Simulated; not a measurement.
# B2Ir3Er, r2SCAN: a self-consistent calculation at fixed positions

Program: an electronic-structure code (development build), plane waves with its own PAW datasets. The cell is a slab in vacuum. It was generated, and needn't be a real material.

## Input

Lengths are in Å, energies in eV and positions fractional. Keys for the starting density, mixing and convergence are left out.

```yaml
crystal:
  lattice:
    - [5.420845, 0.0, 0.0]
    - [0.065825, -3.1058, 0.0]
    - [0.0, 0.0, 15.439987]
  atoms:
    - { symbol: B, position: [0.625372, 0.984385, 0.138157] }
    - { symbol: B, position: [0.117755, 0.976977, 0.258752] }
    - { symbol: Ir, position: [0.885119, 0.52084, 0.213216] }
    - { symbol: Ir, position: [0.322265, 0.571082, 0.19975] }
    - { symbol: Ir, position: [0.56974, 0.54874, 0.054019] }
    - { symbol: Er, position: [0.070039, 0.918879, 0.063047] }
kpoints:
  mp_grid: { grid: [4, 6, 1], shift: [0.5, 0.0, 0.0] }
magnetization:
  spin_polarized: false
scf:
  occupations: { method: fermi_dirac }
  lower_state_search: standard
hamiltonian:
  pseudopotentials: { kind: paw }
  xc: r2scan
basis:
  ecutwfc: 500
```

## Result

- Free energy: -48253.3551 eV per cell, -8042.2259 eV per atom (its zero depends on the PAW datasets)
- Energy extrapolated to zero smearing: -48253.1169 eV per cell
- Valence electrons: 79
- k-points at the start of the run: 12
- Spin: not polarised

Electrons near each atom are the smooth valence density's integral over a sphere (radii in Å: B 1.15, Ir 1.40, Er 1.40). The spheres may overlap, only waves up to 11 Å⁻¹ are summed, and the values aren't ionic charges.

| Atom | Electrons |
|---|---|
| B 1 | 3.21 |
| B 2 | 3.22 |
| Ir 3 | 16.31 |
| Ir 4 | 16.46 |
| Ir 5 | 16.23 |
| Er 6 | 20.15 |

Long-wave Fourier components of the smooth valence density, as its integral over the cell times exp(-iG·r), in electrons:

| h k l | d, Å | Re | Im |
|---|---|---|---|
| 0 0 1 | 15.440 | 46.2 | -51.0 |
| 0 0 2 | 7.720 | -3.21 | -42.7 |
| 1 0 0 | 5.420 | 8.52 | -5.22 |
| 0 0 3 | 5.147 | -7.70 | -9.29 |
| 1 0 1 | 5.114 | -1.49 | -9.48 |
| 1 0 -1 | 5.114 | 7.15 | 4.80 |
| 1 0 2 | 4.436 | -7.04 | -1.47 |
| 1 0 -2 | 4.436 | -0.16 | 5.48 |
| 0 0 4 | 3.860 | 13.2 | -7.21 |
| 1 0 3 | 3.732 | -0.68 | 3.61 |
| 1 0 -3 | 3.732 | -0.37 | 1.49 |
| 1 0 4 | 3.144 | 4.04 | -2.46 |
| 1 0 -4 | 3.144 | 2.10 | 3.25 |
| 0 1 0 | 3.106 | -13.5 | 16.7 |

This state isn't known to be the ground state.
